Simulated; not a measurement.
# Hf6P4N4, PBEsol: a self-consistent calculation at fixed positions

Program: an electronic-structure code (development build), plane waves with its own PAW datasets. The cell is a known structure type with other elements put in, at an estimated volume. It was generated, and needn't be a real material.

## Input

Lengths are in Å, energies in eV and positions fractional. Keys for the starting density, mixing and convergence are left out.

```yaml
crystal:
  lattice:
    - [8.213071, 0.0, 0.0]
    - [0.0, 3.530929, 0.0]
    - [-3.346044, 0.0, 8.11008]
  atoms:
    - { symbol: Hf, position: [0.3165, 0.25, 0.9442] }
    - { symbol: Hf, position: [0.6835, 0.75, 0.0558] }
    - { symbol: Hf, position: [0.5202, 0.25, 0.6701] }
    - { symbol: Hf, position: [0.4798, 0.75, 0.3299] }
    - { symbol: Hf, position: [0.1175, 0.25, 0.3522] }
    - { symbol: Hf, position: [0.8825, 0.75, 0.6478] }
    - { symbol: P, position: [0.758, 0.25, 0.3485] }
    - { symbol: P, position: [0.242, 0.75, 0.6515] }
    - { symbol: P, position: [0.9155, 0.25, 0.9441] }
    - { symbol: P, position: [0.0845, 0.75, 0.0559] }
    - { symbol: "N", position: [0.6804, 0.25, 0.5108] }
    - { symbol: "N", position: [0.3196, 0.75, 0.4892] }
    - { symbol: "N", position: [0.5733, 0.25, 0.1784] }
    - { symbol: "N", position: [0.4267, 0.75, 0.8216] }
kpoints:
  mp_grid: { grid: [3, 5, 3], shift: [0.0, 0.5, 0.5] }
magnetization:
  spin_polarized: false
scf:
  occupations: { method: fermi_dirac }
  lower_state_search: "off"
hamiltonian:
  pseudopotentials: { kind: paw }
  xc: pbesol
basis:
  ecutwfc: 420
```

## Result

- Free energy: -98067.8462 eV per cell, -7004.8462 eV per atom (its zero depends on the PAW datasets)
- Energy extrapolated to zero smearing: -98067.6990 eV per cell
- Valence electrons: 196
- k-points at the start of the run: 15
- Spin: not polarised

Electrons near each atom are the smooth valence density's integral over a sphere (radii in Å: Hf 1.40, P 1.39, N 1.02). The spheres may overlap, only waves up to 11 Å⁻¹ are summed, and the values aren't ionic charges.

| Atom | Electrons |
|---|---|
| Hf 1 | 23.84 |
| Hf 2 | 23.84 |
| Hf 3 | 23.89 |
| Hf 4 | 23.89 |
| Hf 5 | 23.73 |
| Hf 6 | 23.73 |
| P 7 | 5.76 |
| P 8 | 5.76 |
| P 9 | 4.68 |
| P 10 | 4.68 |
| N 11 | 4.97 |
| N 12 | 4.97 |
| N 13 | 5.04 |
| N 14 | 5.04 |

Long-wave Fourier components of the smooth valence density, as its integral over the cell times exp(-iG·r), in electrons:

| h k l | d, Å | Re | Im |
|---|---|---|---|
| 0 0 1 | 8.110 | -9.04 | 0.00 |
| 1 0 0 | 7.592 | -36.2 | 0.00 |
| 1 0 -1 | 7.042 | -2.14 | 0.00 |
| 1 0 1 | 4.717 | -17.2 | 0.00 |
| 1 0 -2 | 4.328 | -46.7 | 0.00 |
| 2 0 -1 | 4.089 | 6.34 | 0.00 |
| 0 0 2 | 4.055 | 3.15 | 0.00 |
| 2 0 0 | 3.796 | 12.6 | 0.00 |
| 2 0 -2 | 3.521 | -45.8 | 0.00 |
| 0 1 1 | 3.237 | 7.51 | 0.00 |
| 0 1 -1 | 3.237 | -7.51 | 0.00 |
| 1 1 0 | 3.202 | -37.3 | 0.00 |
| 1 -1 0 | 3.202 | 37.3 | 0.00 |
| 1 1 -1 | 3.156 | 27.1 | 0.00 |

This state isn't known to be the ground state.
